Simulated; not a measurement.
# BrH3Ba2Tl3Y3Mg3, r2SCAN: a self-consistent calculation at fixed positions

Program: an electronic-structure code (development build), plane waves with its own PAW datasets. The cell is a stack of two films. It was generated, and needn't be a real material.

## Input

Lengths are in Å, energies in eV and positions fractional. Keys for the starting density, mixing and convergence are left out.

```yaml
crystal:
  lattice:
    - [7.389957, -0.000261, 0.053012]
    - [0.000157, -4.364056, 0.091447]
    - [0.074232, -0.213002, 10.202902]
  atoms:
    - { symbol: Br, position: [0.959322, 0.591581, 0.069739] }
    - { symbol: H, position: [0.646975, 0.0714, 0.175903] }
    - { symbol: H, position: [0.339019, 0.541181, 0.29459] }
    - { symbol: H, position: [0.471708, 0.53862, 0.072139] }
    - { symbol: Ba, position: [0.284906, 0.049173, 0.169124] }
    - { symbol: Ba, position: [0.688052, 0.602552, 0.281937] }
    - { symbol: Tl, position: [0.219364, 0.57467, 0.385089] }
    - { symbol: Tl, position: [0.717933, 0.497406, 0.609449] }
    - { symbol: "Y", position: [0.498308, 0.036173, 0.457781] }
    - { symbol: "Y", position: [0.616265, 0.061832, 0.81148] }
    - { symbol: "Y", position: [0.01481, 0.058809, 0.553512] }
    - { symbol: Tl, position: [0.217418, 0.021502, 0.815098] }
    - { symbol: Mg, position: [0.319996, 0.541172, 0.661969] }
    - { symbol: Mg, position: [0.953052, 0.521896, 0.793198] }
    - { symbol: Mg, position: [0.320562, 0.558938, 0.95254] }
kpoints:
  mp_grid: { grid: [3, 4, 2], shift: [0.5, 0.0, 0.0] }
magnetization:
  spin_polarized: false
scf:
  occupations: { method: fermi_dirac }
  lower_state_search: "off"
hamiltonian:
  pseudopotentials: { kind: paw }
  xc: r2scan
basis:
  ecutwfc: 500
```

## Result

- Free energy: -66502.5310 eV per cell, -4433.5021 eV per atom (its zero depends on the PAW datasets)
- Energy extrapolated to zero smearing: -66502.4132 eV per cell
- Valence electrons: 132
- k-points at the start of the run: 14
- Spin: not polarised

Electrons near each atom are the smooth valence density's integral over a sphere (radii in Å: Br 1.40, H 0.66, Ba 1.40, Tl 1.40, Y 1.40, Mg 1.40). The spheres may overlap, only waves up to 11 Å⁻¹ are summed, and the values aren't ionic charges.

| Atom | Electrons |
|---|---|
| Br 1 | 6.16 |
| H 2 | 0.64 |
| H 3 | 1.05 |
| H 4 | 0.69 |
| Ba 5 | 7.52 |
| Ba 6 | 7.52 |
| Tl 7 | 12.07 |
| Tl 8 | 11.67 |
| Y 9 | 9.00 |
| Y 10 | 8.85 |
| Y 11 | 8.84 |
| Tl 12 | 11.68 |
| Mg 13 | 9.10 |
| Mg 14 | 9.07 |
| Mg 15 | 9.27 |

Long-wave Fourier components of the smooth valence density, as its integral over the cell times exp(-iG·r), in electrons:

| h k l | d, Å | Re | Im |
|---|---|---|---|
| 0 0 1 | 10.195 | -13.3 | 19.6 |
| 1 0 0 | 7.389 | -4.89 | -19.2 |
| 1 0 1 | 6.025 | 1.51 | -1.94 |
| 1 0 -1 | 5.942 | 4.68 | -12.7 |
| 0 0 2 | 5.098 | -7.32 | 5.77 |
| 0 1 0 | 4.361 | -15.2 | 6.18 |
| 1 0 2 | 4.225 | 12.0 | -6.96 |
| 1 0 -2 | 4.168 | -13.3 | 0.68 |
| 0 1 1 | 4.072 | 6.82 | 1.50 |
| 0 1 -1 | 3.950 | -4.69 | 2.87 |
| 1 -1 0 | 3.756 | -9.96 | -4.07 |
| 1 1 0 | 3.755 | -1.78 | -0.68 |
| 2 0 0 | 3.695 | -17.3 | -0.20 |
| 1 1 1 | 3.574 | -3.36 | 5.84 |

This state isn't known to be the ground state.
